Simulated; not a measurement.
# IrAg2I4S, a composed functional: a self-consistent calculation at fixed positions

Program: an electronic-structure code (development build), plane waves with its own PAW datasets. The cell is a crystal's, with a point defect. It was generated, and needn't be a real material.

## Input

Lengths are in Å, energies in eV and positions fractional. Keys for the starting density, mixing and convergence are left out.

```yaml
crystal:
  lattice:
    - [6.378797, 0.035266, -0.028558]
    - [0.035266, 6.466494, -0.004109]
    - [-0.028558, -0.004109, 6.39216]
  atoms:
    - { symbol: Ir, position: [0.986136, 0.989342, 0.984597] }
    - { symbol: Ag, position: [0.976796, 0.536884, 0.486539] }
    - { symbol: Ag, position: [0.488369, 0.000778, 0.482268] }
    - { symbol: I, position: [0.251847, 0.279634, 0.243079] }
    - { symbol: I, position: [0.255454, 0.730075, 0.777841] }
    - { symbol: I, position: [0.731077, 0.745478, 0.23644] }
    - { symbol: I, position: [0.773806, 0.238393, 0.774496] }
    - { symbol: S, position: [0.102314, 0.91599, 0.400057] }
kpoints:
  mp_grid: { grid: [2, 2, 2], shift: [0, 0, 0] }
magnetization:
  spin_polarized: false
scf:
  occupations: { method: fermi_dirac }
hamiltonian:
  pseudopotentials: { kind: paw }
  xc: { exchange: pbe, correlation: pbe, exx: { coeff: 0.161 } }
basis:
  ecutwfc: 420
```

## Result

The hybrid ran on the mesh above. Its free energy and density were then corrected to a 3×3×3 mesh, by adding the change that a PBE run showed between the two meshes.

- Free energy: -58079.3758 eV per cell, -7259.9220 eV per atom (its zero depends on the PAW datasets)
- Valence electrons: 129
- k-points at the start of the run: 8
- Spin: not polarised

Electrons near each atom are the smooth valence density's integral over a sphere (radii in Å: Ir 1.40, Ag 1.40, I 1.40, S 1.32). The spheres may overlap, only waves up to 11 Å⁻¹ are summed, and the values aren't ionic charges.

| Atom | Electrons |
|---|---|
| Ir 1 | 15.80 |
| Ag 2 | 18.06 |
| Ag 3 | 18.01 |
| I 4 | 15.03 |
| I 5 | 15.06 |
| I 6 | 15.10 |
| I 7 | 15.16 |
| S 8 | 5.15 |

Long-wave Fourier components of the smooth valence density, as its integral over the cell times exp(-iG·r), in electrons:

| h k l | d, Å | Re | Im |
|---|---|---|---|
| 0 1 0 | 6.466 | 15.8 | 7.51 |
| 0 0 1 | 6.392 | -16.4 | -5.08 |
| 1 0 0 | 6.378 | 18.5 | -0.68 |
| 1 1 0 | 4.566 | -13.6 | 2.72 |
| 0 1 -1 | 4.549 | 7.86 | -4.38 |
| 0 1 1 | 4.543 | 11.3 | -2.60 |
| 1 0 -1 | 4.535 | 12.2 | -0.71 |
| 1 -1 0 | 4.516 | -15.1 | -2.01 |
| 1 0 1 | 4.495 | 9.00 | 5.27 |
| 1 1 -1 | 3.728 | 39.8 | -46.6 |
| 1 1 1 | 3.703 | 39.6 | 50.1 |
| 1 -1 -1 | 3.698 | 39.6 | 52.8 |
| 1 -1 1 | 3.679 | 32.0 | -32.8 |
| 0 2 0 | 3.233 | -4.54 | -3.04 |

This state isn't known to be the ground state.
